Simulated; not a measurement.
# Ge2Mo6, r2SCAN: a self-consistent calculation at fixed positions

Program: an electronic-structure code (development build), plane waves with its own PAW datasets. The cell is a known structure type with other elements put in, then strained and with its atoms displaced. It was generated, and needn't be a real material.

## Input

Lengths are in Å, energies in eV and positions fractional. Keys for the starting density, mixing and convergence are left out.

```yaml
crystal:
  lattice:
    - [4.90059, 0.014348, -0.013167]
    - [0.014348, 4.825115, 0.007873]
    - [-0.013167, 0.007873, 4.877673]
  atoms:
    - { symbol: Ge, position: [0.009133, 0.001369, 0.989872] }
    - { symbol: Ge, position: [0.506928, 0.505535, 0.499089] }
    - { symbol: Mo, position: [0.252326, 0.990599, 0.498221] }
    - { symbol: Mo, position: [0.491766, 0.756348, 0.005456] }
    - { symbol: Mo, position: [0.750527, 0.996675, 0.490711] }
    - { symbol: Mo, position: [0.500579, 0.252336, 0.003057] }
    - { symbol: Mo, position: [0.005809, 0.49544, 0.752348] }
    - { symbol: Mo, position: [0.996425, 0.493712, 0.251435] }
kpoints:
  mp_grid: { grid: [4, 4, 4], shift: [0.0, 0.0, 0.5] }
magnetization:
  spin_polarized: false
scf:
  occupations: { method: fermi_dirac }
  lower_state_search: "off"
hamiltonian:
  pseudopotentials: { kind: paw }
  xc: r2scan
basis:
  ecutwfc: 500
```

## Result

- Free energy: -38412.3584 eV per cell, -4801.5448 eV per atom (its zero depends on the PAW datasets)
- Energy extrapolated to zero smearing: -38412.2914 eV per cell
- Valence electrons: 112
- k-points at the start of the run: 32
- Spin: not polarised

Electrons near each atom are the smooth valence density's integral over a sphere (radii in Å: Ge 1.40, Mo 1.40). The spheres may overlap, only waves up to 11 Å⁻¹ are summed, and the values aren't ionic charges.

| Atom | Electrons |
|---|---|
| Ge 1 | 13.52 |
| Ge 2 | 13.51 |
| Mo 3 | 13.11 |
| Mo 4 | 13.13 |
| Mo 5 | 13.09 |
| Mo 6 | 13.11 |
| Mo 7 | 13.10 |
| Mo 8 | 13.09 |

Long-wave Fourier components of the smooth valence density, as the integral over the cell of the density times exp(-iG·r), in electrons:

| h k l | d, Å | Re | Im |
|---|---|---|---|
| 1 0 0 | 4.901 | -0.14 | -0.85 |
| 0 0 1 | 4.878 | 0.05 | -0.67 |
| 0 1 0 | 4.825 | 0.29 | 0.43 |
| 1 0 -1 | 3.466 | 2.27 | -2.69 |
| 1 1 0 | 3.448 | 3.64 | -1.99 |
| 1 0 1 | 3.448 | 4.25 | -0.28 |
| 0 1 1 | 3.436 | 3.41 | -1.09 |
| 1 -1 0 | 3.428 | 2.06 | 0.11 |
| 0 1 -1 | 3.425 | 3.30 | -1.26 |
| 1 1 -1 | 2.818 | 0.21 | -0.40 |
| 1 1 1 | 2.814 | -0.27 | 0.66 |
| 1 -1 -1 | 2.813 | -0.43 | -0.98 |
| 1 -1 1 | 2.797 | -0.17 | 0.17 |
| 2 0 0 | 2.450 | 29.1 | -1.08 |

This state isn't known to be the ground state.
